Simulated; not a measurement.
# OLi, r2SCAN: a self-consistent calculation at fixed positions

Program: an electronic-structure code (development build), plane waves with its own PAW datasets. The system is an isolated atom, molecule or cluster in a periodic box.

## Input

Lengths are in Å, energies in eV and positions fractional. Keys for the starting density, mixing and convergence are left out.

```yaml
crystal:
  lattice:
    - [11.643417, 0.0, 0.0]
    - [0.0, 9.821939, 0.0]
    - [0.0, 0.0, 11.632828]
  atoms:
    - { symbol: O, position: [0.870639, 0.308143, 0.894439] }
    - { symbol: Li, position: [0.940899, 0.159052, 0.726753] }
kpoints:
  mp_grid: { grid: [1, 1, 1], shift: [0.0, 0.0, 0.0] }
magnetization:
  spin_polarized: false
scf:
  occupations: { method: fermi_dirac }
  lower_state_search: "off"
hamiltonian:
  pseudopotentials: { kind: paw }
  xc: r2scan
basis:
  ecutwfc: 500
```

## Result

- Free energy: -768.0863 eV per cell, -384.0431 eV per atom (its zero depends on the PAW datasets)
- Energy extrapolated to zero smearing: -767.9664 eV per cell
- Valence electrons: 9
- k-points at the start of the run: 1
- Spin: not polarised

Electrons near each atom are the smooth valence density's integral over a sphere (radii in Å: O 0.95, Li 1.40). The spheres may overlap, only waves up to 11 Å⁻¹ are summed, and the values aren't ionic charges.

| Atom | Electrons |
|---|---|
| O 1 | 5.27 |
| Li 2 | 2.10 |

Long-wave Fourier components of the smooth valence density, as its integral over the cell times exp(-iG·r), in electrons:

| h k l | d, Å | Re | Im |
|---|---|---|---|
| 1 0 0 | 11.643 | 6.54 | 5.56 |
| 0 0 1 | 11.633 | 4.88 | 6.23 |
| 0 1 0 | 9.822 | -1.16 | -7.90 |
| 1 0 1 | 8.229 | -0.45 | 8.20 |
| 1 0 -1 | 8.229 | 6.83 | -1.17 |
| 1 1 0 | 7.508 | 4.43 | -6.92 |
| 1 -1 0 | 7.508 | -5.42 | 4.53 |
| 0 1 1 | 7.505 | 3.57 | -4.65 |
| 0 1 -1 | 7.505 | -7.31 | -4.11 |
| 1 1 1 | 6.308 | 6.49 | -0.84 |
| 1 1 -1 | 6.308 | -2.76 | -7.44 |
| 1 -1 1 | 6.308 | -7.94 | -1.52 |
| 1 -1 -1 | 6.308 | -0.92 | 4.73 |
| 2 0 0 | 5.822 | 1.20 | 7.39 |

This state isn't known to be the ground state.
